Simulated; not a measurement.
# LuCu5, a composed functional: a self-consistent calculation at fixed positions

Program: an electronic-structure code (development build), plane waves with its own PAW datasets. The cell is strained, with displaced atoms. It was generated, and needn't be a real material.

## Input

Lengths are in Å, energies in eV and positions fractional. Keys for the starting density, mixing and convergence are left out.

```yaml
crystal:
  lattice:
    - [-0.080286, 3.425609, 3.496071]
    - [3.576292, -0.054374, 3.47016]
    - [3.433909, 3.257315, 0.088009]
  atoms:
    - { symbol: Lu, position: [0.033587, 0.993409, 0.988907] }
    - { symbol: Cu, position: [0.591605, 0.653269, 0.58736] }
    - { symbol: Cu, position: [0.14762, 0.636441, 0.635641] }
    - { symbol: Cu, position: [0.608811, 0.678068, 0.097445] }
    - { symbol: Cu, position: [0.657938, 0.097704, 0.640112] }
    - { symbol: Cu, position: [0.268201, 0.259482, 0.212376] }
kpoints:
  mp_grid: { grid: [5, 5, 5], shift: [0.5, 0.5, 0.5] }
magnetization:
  spin_polarized: false
scf:
  occupations: { method: fermi_dirac }
  lower_state_search: "off"
hamiltonian:
  pseudopotentials: { kind: paw }
  xc: { exchange: { rpbe: 0.35, rpw86: 0.65 }, correlation: pbe }
basis:
  ecutwfc: 420
```

## Result

- Free energy: -48009.0911 eV per cell, -8001.5152 eV per atom (its zero depends on the PAW datasets)
- Energy extrapolated to zero smearing: -48009.0483 eV per cell
- Valence electrons: 120
- k-points at the start of the run: 63
- Spin: not polarised

Electrons near each atom are the smooth valence density's integral over a sphere (radii in Å: Lu 1.40, Cu 1.40). The spheres may overlap, only waves up to 11 Å⁻¹ are summed, and the values aren't ionic charges.

| Atom | Electrons |
|---|---|
| Lu 1 | 22.98 |
| Cu 2 | 19.07 |
| Cu 3 | 19.04 |
| Cu 4 | 19.16 |
| Cu 5 | 19.03 |
| Cu 6 | 18.47 |

Long-wave Fourier components of the smooth valence density, as the integral over the cell of the density times exp(-iG·r), in electrons:

| h k l | d, Å | Re | Im |
|---|---|---|---|
| 1 0 0 | 4.088 | -7.82 | -0.62 |
| 0 1 0 | 4.042 | 5.16 | 15.5 |
| 1 1 1 | 3.963 | -12.5 | -0.15 |
| 0 0 1 | 3.828 | 1.85 | 9.33 |
| 0 1 1 | 3.539 | 3.33 | -0.71 |
| 1 1 0 | 3.437 | 3.78 | -0.39 |
| 1 0 1 | 3.362 | 3.96 | -3.18 |
| 1 -1 0 | 2.521 | 26.8 | 12.0 |
| 1 2 1 | 2.490 | 26.6 | -12.2 |
| 2 1 1 | 2.446 | 29.1 | -9.65 |
| 1 0 -1 | 2.442 | 26.6 | -8.51 |
| 0 1 -1 | 2.363 | 27.8 | -6.53 |
| 1 1 2 | 2.362 | 27.4 | -11.5 |
| 0 2 1 | 2.163 | 26.1 | 34.8 |

This state isn't known to be the ground state.
